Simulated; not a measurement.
# Au2Sr2Br2, PBE0: a self-consistent calculation at fixed positions

Program: an electronic-structure code (development build), plane waves with its own PAW datasets. The cell is a known structure type with other elements put in, at an estimated volume. It was generated, and needn't be a real material.

## Input

Lengths are in Å, energies in eV and positions fractional. Keys for the starting density, mixing and convergence are left out.

```yaml
crystal:
  lattice:
    - [2.395167, 4.148551, 0.0]
    - [-2.395167, 4.148551, 0.0]
    - [0.0, 0.0, 8.916256]
  atoms:
    - { symbol: Au, position: [0.0, 0.0, 0.0] }
    - { symbol: Au, position: [0.0, 0.0, 0.5] }
    - { symbol: Sr, position: [0.3333, 0.3334, 0.25] }
    - { symbol: Sr, position: [0.6666, 0.6667, 0.75] }
    - { symbol: Br, position: [0.3333, 0.3334, 0.75] }
    - { symbol: Br, position: [0.6666, 0.6667, 0.25] }
kpoints:
  mp_grid: { grid: [3, 3, 1], shift: [0, 0, 0] }
magnetization:
  spin_polarized: false
scf:
  occupations: { method: fermi_dirac }
hamiltonian:
  pseudopotentials: { kind: paw }
  xc: pbe0
total_charge: -2
basis:
  ecutwfc: 420
```

## Result

The hybrid ran on the mesh above. Its free energy and density were then corrected to a 4×4×2 mesh, by adding the change that a PBE run showed between the two meshes.

- Free energy: -38947.8357 eV per cell, -6491.3059 eV per atom (its zero depends on the PAW datasets)
- Valence electrons: 74
- k-points at the start of the run: 4
- Spin: not polarised

Electrons near each atom are the smooth valence density's integral over a sphere (radii in Å: Au 1.40, Sr 1.40, Br 1.40). The spheres may overlap, only waves up to 11 Å⁻¹ are summed, and the values aren't ionic charges.

| Atom | Electrons |
|---|---|
| Au 1 | 17.89 |
| Au 2 | 17.89 |
| Sr 3 | 8.20 |
| Sr 4 | 8.20 |
| Br 5 | 6.33 |
| Br 6 | 6.33 |

Long-wave Fourier components of the smooth valence density, as its integral over the cell times exp(-iG·r), in electrons:

| h k l | d, Å | Re | Im |
|---|---|---|---|
| 0 0 2 | 4.458 | 7.75 | 0.00 |
| 1 1 0 | 4.149 | 18.8 | 0.00 |
| 0 1 0 | 4.149 | 18.8 | 0.00 |
| 1 0 0 | 4.149 | 18.8 | 0.00 |
| 1 1 1 | 3.761 | 3.04 | 0.00 |
| 1 1 -1 | 3.761 | -3.04 | 0.00 |
| 0 1 1 | 3.761 | -3.04 | 0.00 |
| 0 1 -1 | 3.761 | 3.04 | 0.00 |
| 1 0 1 | 3.761 | -3.04 | 0.00 |
| 1 0 -1 | 3.761 | 3.04 | 0.00 |
| 1 1 2 | 3.037 | 31.4 | 0.00 |
| 1 1 -2 | 3.037 | 31.4 | 0.00 |
| 0 1 2 | 3.037 | 31.4 | 0.00 |
| 0 1 -2 | 3.037 | 31.4 | 0.00 |

This state isn't known to be the ground state.
